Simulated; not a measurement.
# Er2Pt4, PBE: a self-consistent calculation at fixed positions

Program: an electronic-structure code (development build), plane waves with its own PAW datasets. The cell is strained, with displaced atoms. It was generated, and needn't be a real material.

## Input

Lengths are in Å, energies in eV and positions fractional. Keys for the starting density, mixing and convergence are left out.

```yaml
crystal:
  lattice:
    - [0.04614, 3.747392, 3.853341]
    - [3.829088, -0.006878, 3.906359]
    - [3.750422, 3.721744, 0.071788]
  atoms:
    - { symbol: Er, position: [0.949368, 0.081399, 0.971293] }
    - { symbol: Er, position: [0.29246, 0.231194, 0.204823] }
    - { symbol: Pt, position: [0.618512, 0.6665, 0.600204] }
    - { symbol: Pt, position: [0.136559, 0.649841, 0.594147] }
    - { symbol: Pt, position: [0.587541, 0.664392, 0.123777] }
    - { symbol: Pt, position: [0.614256, 0.137021, 0.605739] }
kpoints:
  mp_grid: { grid: [4, 4, 4], shift: [0.0, 0.0, 0.0] }
magnetization:
  spin_polarized: false
scf:
  occupations: { method: fermi_dirac }
  lower_state_search: "off"
hamiltonian:
  pseudopotentials: { kind: paw }
  xc: pbe
basis:
  ecutwfc: 420
```

## Result

- Free energy: -74269.4276 eV per cell, -12378.2379 eV per atom (its zero depends on the PAW datasets)
- Energy extrapolated to zero smearing: -74268.8497 eV per cell
- Valence electrons: 116
- k-points at the start of the run: 36
- Spin: not polarised

Electrons near each atom are the smooth valence density's integral over a sphere (radii in Å: Er 1.40, Pt 1.40). The spheres may overlap, only waves up to 11 Å⁻¹ are summed, and the values aren't ionic charges.

| Atom | Electrons |
|---|---|
| Er 1 | 20.12 |
| Er 2 | 20.16 |
| Pt 3 | 17.21 |
| Pt 4 | 17.24 |
| Pt 5 | 17.29 |
| Pt 6 | 17.21 |

Long-wave Fourier components of the smooth valence density, as its integral over the cell times exp(-iG·r), in electrons:

| h k l | d, Å | Re | Im |
|---|---|---|---|
| 0 1 0 | 4.420 | 4.11 | -1.19 |
| 1 1 1 | 4.408 | -3.23 | -3.96 |
| 1 0 0 | 4.339 | -11.6 | 3.98 |
| 0 0 1 | 4.300 | -1.72 | 1.13 |
| 1 1 0 | 3.842 | -0.08 | -0.74 |
| 0 1 1 | 3.765 | 2.05 | -12.2 |
| 1 0 1 | 3.738 | -1.74 | 7.62 |
| 1 2 1 | 2.735 | 24.9 | -4.95 |
| 2 1 1 | 2.686 | 25.7 | 7.50 |
| 0 1 -1 | 2.672 | 22.5 | -13.6 |
| 1 -1 0 | 2.664 | 19.9 | 9.95 |
| 1 0 -1 | 2.646 | 24.9 | -6.39 |
| 1 1 2 | 2.641 | 24.8 | 10.4 |
| 2 2 1 | 2.329 | 20.2 | -27.9 |

This state isn't known to be the ground state.
